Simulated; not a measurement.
# YGe2Rh2H4PtNa2, PBE: a self-consistent calculation at fixed positions

Program: an electronic-structure code (development build), plane waves with its own PAW datasets. The cell is a stack of two films. It was generated, and needn't be a real material.

## Input

Lengths are in Å, energies in eV and positions fractional. Keys for the starting density, mixing and convergence are left out.

```yaml
crystal:
  lattice:
    - [4.479269, -0.001475, -0.014499]
    - [-2.128329, 4.848272, 0.012971]
    - [-0.02688, 0.010328, 8.330521]
  atoms:
    - { symbol: "Y", position: [0.772774, 0.370934, 0.137256] }
    - { symbol: Ge, position: [0.437916, 0.717895, 0.325692] }
    - { symbol: Ge, position: [0.228135, 0.271749, 0.427456] }
    - { symbol: Rh, position: [0.498876, 0.824919, 0.039053] }
    - { symbol: Rh, position: [0.02089, 0.925991, 0.262893] }
    - { symbol: H, position: [0.679515, 0.830416, 0.827606] }
    - { symbol: H, position: [0.242767, 0.424019, 0.830716] }
    - { symbol: H, position: [0.364793, 0.224271, 0.611047] }
    - { symbol: H, position: [0.848173, 0.664513, 0.605249] }
    - { symbol: Pt, position: [0.548699, 0.538031, 0.709156] }
    - { symbol: Na, position: [0.884871, 0.167005, 0.610494] }
    - { symbol: Na, position: [0.18992, 0.894361, 0.849637] }
kpoints:
  mp_grid: { grid: [5, 4, 2], shift: [0.5, 0.5, 0.0] }
magnetization:
  spin_polarized: false
scf:
  occupations: { method: fermi_dirac }
  lower_state_search: "off"
hamiltonian:
  pseudopotentials: { kind: paw }
  xc: pbe
basis:
  ecutwfc: 420
```

## Result

- Free energy: -40802.4622 eV per cell, -3400.2052 eV per atom (its zero depends on the PAW datasets)
- Energy extrapolated to zero smearing: -40802.3919 eV per cell
- Valence electrons: 113
- k-points at the start of the run: 20
- Spin: not polarised

Electrons near each atom are the smooth valence density's integral over a sphere (radii in Å: Y 1.40, Ge 1.40, Rh 1.40, H 0.66, Pt 1.40, Na 1.40). The spheres may overlap, only waves up to 11 Å⁻¹ are summed, and the values aren't ionic charges.

| Atom | Electrons |
|---|---|
| Y 1 | 8.79 |
| Ge 2 | 13.20 |
| Ge 3 | 13.56 |
| Rh 4 | 16.33 |
| Rh 5 | 16.48 |
| H 6 | 0.69 |
| H 7 | 0.71 |
| H 8 | 0.73 |
| H 9 | 0.80 |
| Pt 10 | 17.40 |
| Na 11 | 8.71 |
| Na 12 | 8.65 |

Long-wave Fourier components of the smooth valence density, as its integral over the cell times exp(-iG·r), in electrons:

| h k l | d, Å | Re | Im |
|---|---|---|---|
| 0 0 1 | 8.330 | -3.74 | -13.3 |
| 0 1 0 | 4.848 | 4.68 | 15.1 |
| 0 1 1 | 4.194 | 15.2 | 6.33 |
| 0 1 -1 | 4.185 | 1.42 | 32.9 |
| 0 0 2 | 4.165 | -15.6 | -0.24 |
| 1 0 0 | 4.101 | -12.9 | -8.18 |
| 1 -1 0 | 4.031 | 19.3 | 13.5 |
| 1 0 -1 | 3.686 | -2.51 | 15.1 |
| 1 0 1 | 3.672 | -15.4 | -1.36 |
| 1 -1 -1 | 3.638 | -26.7 | -9.28 |
| 1 -1 1 | 3.619 | -16.3 | -2.98 |
| 0 1 2 | 3.163 | -4.49 | -4.52 |
| 0 1 -2 | 3.155 | 13.1 | -19.4 |
| 1 0 -2 | 2.929 | -32.0 | -5.32 |

This state isn't known to be the ground state.
